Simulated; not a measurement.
# I3CaAs2O6, r2SCAN: a self-consistent calculation at fixed positions

Program: an electronic-structure code (development build), plane waves with its own PAW datasets. The cell is a stack of two films. It was generated, and needn't be a real material.

## Input

Lengths are in Å, energies in eV and positions fractional. Keys for the starting density, mixing and convergence are left out.

```yaml
crystal:
  lattice:
    - [5.146678, -0.115925, 0.096334]
    - [2.739896, -7.229279, 0.140758]
    - [0.145124, -0.097082, 7.645484]
  atoms:
    - { symbol: I, position: [0.128782, 0.042781, 0.215732] }
    - { symbol: I, position: [0.641694, 0.327193, 0.252066] }
    - { symbol: I, position: [0.790379, 0.644399, 0.287694] }
    - { symbol: Ca, position: [0.068505, 0.418409, 0.902508] }
    - { symbol: As, position: [0.375094, 0.840066, 0.954476] }
    - { symbol: As, position: [0.815154, 0.000777, 0.817022] }
    - { symbol: O, position: [0.632782, 0.057837, 0.575812] }
    - { symbol: O, position: [0.161291, 0.869147, 0.755565] }
    - { symbol: O, position: [0.691813, 0.766827, 0.856626] }
    - { symbol: O, position: [0.236425, 0.441055, 0.619172] }
    - { symbol: O, position: [0.812313, 0.27412, 0.754985] }
    - { symbol: O, position: [0.449458, 0.079528, 0.921262] }
kpoints:
  mp_grid: { grid: [4, 3, 3], shift: [0.5, 0.5, 0.0] }
magnetization:
  spin_polarized: false
scf:
  occupations: { method: fermi_dirac }
  lower_state_search: "off"
hamiltonian:
  pseudopotentials: { kind: paw }
  xc: r2scan
basis:
  ecutwfc: 500
```

## Result

- Free energy: -37531.9753 eV per cell, -3127.6646 eV per atom (its zero depends on the PAW datasets)
- Energy extrapolated to zero smearing: -37531.7661 eV per cell
- Valence electrons: 127
- k-points at the start of the run: 18
- Spin: not polarised

Electrons near each atom are the smooth valence density's integral over a sphere (radii in Å: I 1.40, Ca 1.40, As 1.40, O 0.95). The spheres may overlap, only waves up to 11 Å⁻¹ are summed, and the values aren't ionic charges.

| Atom | Electrons |
|---|---|
| I 1 | 15.10 |
| I 2 | 15.00 |
| I 3 | 15.01 |
| Ca 4 | 8.36 |
| As 5 | 15.12 |
| As 6 | 14.68 |
| O 7 | 5.34 |
| O 8 | 5.72 |
| O 9 | 5.81 |
| O 10 | 5.27 |
| O 11 | 5.39 |
| O 12 | 5.65 |

Long-wave Fourier components of the smooth valence density, as its integral over the cell times exp(-iG·r), in electrons:

| h k l | d, Å | Re | Im |
|---|---|---|---|
| 0 0 1 | 7.640 | 24.8 | 1.69 |
| 0 1 0 | 7.164 | 20.2 | -1.05 |
| 0 1 1 | 5.290 | 9.93 | 23.9 |
| 0 1 -1 | 5.163 | 20.1 | -7.49 |
| 1 1 0 | 4.909 | 2.27 | -10.6 |
| 1 0 0 | 4.770 | 1.80 | 15.6 |
| 1 1 1 | 4.214 | -22.0 | -21.5 |
| 1 0 1 | 4.095 | 3.06 | -7.26 |
| 1 1 -1 | 4.050 | 18.8 | -10.9 |
| 1 0 -1 | 4.000 | -7.36 | -9.98 |
| 0 0 2 | 3.820 | -34.1 | 21.7 |
| 0 2 0 | 3.582 | 9.93 | 10.8 |
| 1 2 0 | 3.580 | 30.6 | -19.0 |
| 1 -1 0 | 3.423 | -5.68 | -5.94 |

This state isn't known to be the ground state.
